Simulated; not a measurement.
# K2Pd2Hg, a composed functional: a self-consistent calculation at fixed positions

Program: an electronic-structure code (development build), plane waves with its own PAW datasets. The cell is a known structure type with other elements put in, at an estimated volume. It was generated, and needn't be a real material.

## Input

Lengths are in Å, energies in eV and positions fractional. Keys for the starting density, mixing and convergence are left out.

```yaml
crystal:
  lattice:
    - [0.0, 4.030902, 0.0]
    - [4.030902, 0.0, 0.0]
    - [2.015451, 2.015451, -7.849652]
  atoms:
    - { symbol: K, position: [0.325, 0.325, 0.35] }
    - { symbol: K, position: [0.675, 0.675, 0.65] }
    - { symbol: Pd, position: [0.147, 0.147, 0.706] }
    - { symbol: Pd, position: [0.853, 0.853, 0.294] }
    - { symbol: Hg, position: [0.0, 0.0, 0.0] }
kpoints:
  mp_grid: { grid: [3, 3, 2], shift: [0, 0, 0] }
magnetization:
  spin_polarized: false
scf:
  occupations: { method: fermi_dirac }
hamiltonian:
  pseudopotentials: { kind: paw }
  xc: { exchange: pbe, correlation: pbe, exx: { coeff: 0.423 } }
basis:
  ecutwfc: 420
```

## Result

The hybrid ran on the mesh above. Its free energy and density were then corrected to a 5×5×3 mesh, by adding the change that a PBE run showed between the two meshes.

- Free energy: -30842.7792 eV per cell, -6168.5558 eV per atom (its zero depends on the PAW datasets)
- Valence electrons: 74
- k-points at the start of the run: 8
- Spin: not polarised

Electrons near each atom are the smooth valence density's integral over a sphere (radii in Å: K 1.40, Pd 1.40, Hg 1.40). The spheres may overlap, only waves up to 11 Å⁻¹ are summed, and the values aren't ionic charges.

| Atom | Electrons |
|---|---|
| K 1 | 8.00 |
| K 2 | 8.00 |
| Pd 3 | 17.57 |
| Pd 4 | 17.57 |
| Hg 5 | 18.91 |

Long-wave Fourier components of the smooth valence density, as its integral over the cell times exp(-iG·r), in electrons:

| h k l | d, Å | Re | Im |
|---|---|---|---|
| 0 0 1 | 7.850 | -0.10 | 0.00 |
| 0 0 2 | 3.925 | -12.8 | 0.00 |
| 0 1 0 | 3.904 | 26.2 | 0.00 |
| 0 1 1 | 3.904 | 26.2 | 0.00 |
| 1 0 0 | 3.904 | 26.2 | 0.00 |
| 1 0 1 | 3.904 | 26.2 | 0.00 |
| 0 1 2 | 3.193 | 0.62 | 0.00 |
| 0 1 -1 | 3.193 | 0.62 | 0.00 |
| 1 0 2 | 3.193 | 0.62 | 0.00 |
| 1 0 -1 | 3.193 | 0.62 | 0.00 |
| 1 1 1 | 2.850 | 44.1 | 0.00 |
| 1 -1 0 | 2.850 | 44.1 | 0.00 |
| 1 1 0 | 2.679 | 0.20 | 0.00 |
| 1 1 2 | 2.679 | 0.20 | 0.00 |

This state isn't known to be the ground state.
